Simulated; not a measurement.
# Lu6SnSb2, PBE: a self-consistent calculation at fixed positions

Program: an electronic-structure code (development build), plane waves with its own PAW datasets. The cell is a known structure type with other elements put in, then strained and with its atoms displaced. It was generated, and needn't be a real material.

## Input

Lengths are in Å, energies in eV and positions fractional. Keys for the starting density, mixing and convergence are left out.

```yaml
crystal:
  lattice:
    - [4.002222, 6.628812, -0.072322]
    - [-3.901149, 6.570458, -0.109764]
    - [0.020115, -0.056479, 4.179315]
  atoms:
    - { symbol: Lu, position: [0.268539, 0.719751, 0.998371] }
    - { symbol: Lu, position: [0.755911, 0.033867, 0.99863] }
    - { symbol: Lu, position: [0.017212, 0.20474, 0.951156] }
    - { symbol: Sn, position: [0.985647, 0.998424, 0.49963] }
    - { symbol: Lu, position: [0.643946, 0.336705, 0.498156] }
    - { symbol: Lu, position: [0.401978, 0.949934, 0.554394] }
    - { symbol: Lu, position: [0.97996, 0.579548, 0.45174] }
    - { symbol: Sb, position: [0.306169, 0.334822, 0.00333] }
    - { symbol: Sb, position: [0.639645, 0.694395, 0.93726] }
kpoints:
  mp_grid: { grid: [3, 3, 4], shift: [0.5, 0.0, 0.0] }
magnetization:
  spin_polarized: false
scf:
  occupations: { method: cold, width: 0.034 }
  lower_state_search: "off"
hamiltonian:
  pseudopotentials: { kind: paw }
  xc: pbe
basis:
  ecutwfc: 420
```

## Result

- Free energy: -107387.8945 eV per cell, -11931.9883 eV per atom (its zero depends on the PAW datasets)
- Energy extrapolated to zero smearing: -107387.8944 eV per cell
- Valence electrons: 194
- k-points at the start of the run: 19
- Spin: not polarised

Electrons near each atom are the smooth valence density's integral over a sphere (radii in Å: Lu 1.40, Sn 1.40, Sb 1.40). The spheres may overlap, only waves up to 11 Å⁻¹ are summed, and the values aren't ionic charges.

| Atom | Electrons |
|---|---|
| Lu 1 | 23.05 |
| Lu 2 | 23.24 |
| Lu 3 | 23.26 |
| Sn 4 | 12.95 |
| Lu 5 | 23.02 |
| Lu 6 | 23.06 |
| Lu 7 | 22.82 |
| Sb 8 | 13.33 |
| Sb 9 | 13.44 |

Long-wave Fourier components of the smooth valence density, as its integral over the cell times exp(-iG·r), in electrons:

| h k l | d, Å | Re | Im |
|---|---|---|---|
| 1 0 0 | 6.825 | 10.1 | 4.18 |
| 0 1 0 | 6.734 | 15.5 | -4.73 |
| 1 1 0 | 6.597 | 17.5 | -5.85 |
| 0 0 1 | 4.178 | 12.4 | 11.1 |
| 1 -1 0 | 3.951 | -25.5 | 14.3 |
| 2 1 0 | 3.868 | -20.0 | 11.8 |
| 1 2 0 | 3.818 | 15.2 | -22.7 |
| 0 1 -1 | 3.586 | 8.86 | -12.4 |
| 1 1 -1 | 3.574 | -1.41 | 5.48 |
| 1 0 -1 | 3.572 | 3.92 | -4.37 |
| 1 0 1 | 3.554 | 7.82 | -19.2 |
| 0 1 1 | 3.515 | 12.8 | 10.7 |
| 1 1 1 | 3.487 | 30.7 | 6.71 |
| 2 0 0 | 3.413 | 0.80 | 4.13 |

This state isn't known to be the ground state.
